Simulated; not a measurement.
# Ge2H2, a composed functional: a self-consistent calculation at fixed positions

Program: an electronic-structure code (development build), plane waves with its own PAW datasets. The cell is a known structure type with other elements put in, at an estimated volume. It was generated, and needn't be a real material.

## Input

Lengths are in Å, energies in eV and positions fractional. Keys for the starting density, mixing and convergence are left out.

```yaml
crystal:
  lattice:
    - [3.929345, 0.0, 0.0]
    - [-1.964672, 3.402915, 0.0]
    - [0.0, 0.0, 5.540069]
  atoms:
    - { symbol: Ge, position: [0.3333, 0.6667, 0.075] }
    - { symbol: Ge, position: [0.6667, 0.3333, 0.925] }
    - { symbol: H, position: [0.3333, 0.6667, 0.337963] }
    - { symbol: H, position: [0.6667, 0.3333, 0.662037] }
kpoints:
  mp_grid: { grid: [5, 5, 3], shift: [0.0, 0.0, 0.5] }
magnetization:
  spin_polarized: false
scf:
  occupations: { method: cold, width: 0.0737 }
  lower_state_search: "off"
hamiltonian:
  pseudopotentials: { kind: paw }
  xc: { exchange: b88, correlation: lyp }
basis:
  ecutwfc: 420
```

## Result

- Free energy: -8641.5607 eV per cell, -2160.3902 eV per atom (its zero depends on the PAW datasets)
- Energy extrapolated to zero smearing: -8641.5607 eV per cell
- Valence electrons: 30
- k-points at the start of the run: 24
- Spin: not polarised

Electrons near each atom are the smooth valence density's integral over a sphere (radii in Å: Ge 1.40, H 0.66). The spheres may overlap, only waves up to 11 Å⁻¹ are summed, and the values aren't ionic charges.

| Atom | Electrons |
|---|---|
| Ge 1 | 13.37 |
| Ge 2 | 13.37 |
| H 3 | 0.75 |
| H 4 | 0.75 |

Long-wave Fourier components of the smooth valence density, as the integral over the cell of the density times exp(-iG·r), in electrons:

| h k l | d, Å | Re | Im |
|---|---|---|---|
| 0 0 1 | 5.540 | 21.0 | 0.00 |
| 0 1 0 | 3.403 | -11.2 | 0.00 |
| 1 0 0 | 3.403 | -11.2 | 0.00 |
| 1 -1 0 | 3.403 | -11.2 | 0.00 |
| 0 1 1 | 2.900 | 0.33 | 0.00 |
| 0 1 -1 | 2.900 | -16.6 | 0.00 |
| 1 0 1 | 2.900 | -16.6 | 0.00 |
| 1 0 -1 | 2.900 | 0.33 | 0.00 |
| 1 -1 1 | 2.900 | 0.32 | 0.00 |
| 1 -1 -1 | 2.900 | -16.6 | 0.00 |
| 0 0 2 | 2.770 | 10.4 | 0.00 |
| 0 1 2 | 2.148 | 5.73 | 0.00 |
| 0 1 -2 | 2.148 | -14.3 | 0.00 |
| 1 0 2 | 2.148 | -14.3 | 0.00 |

This state isn't known to be the ground state.
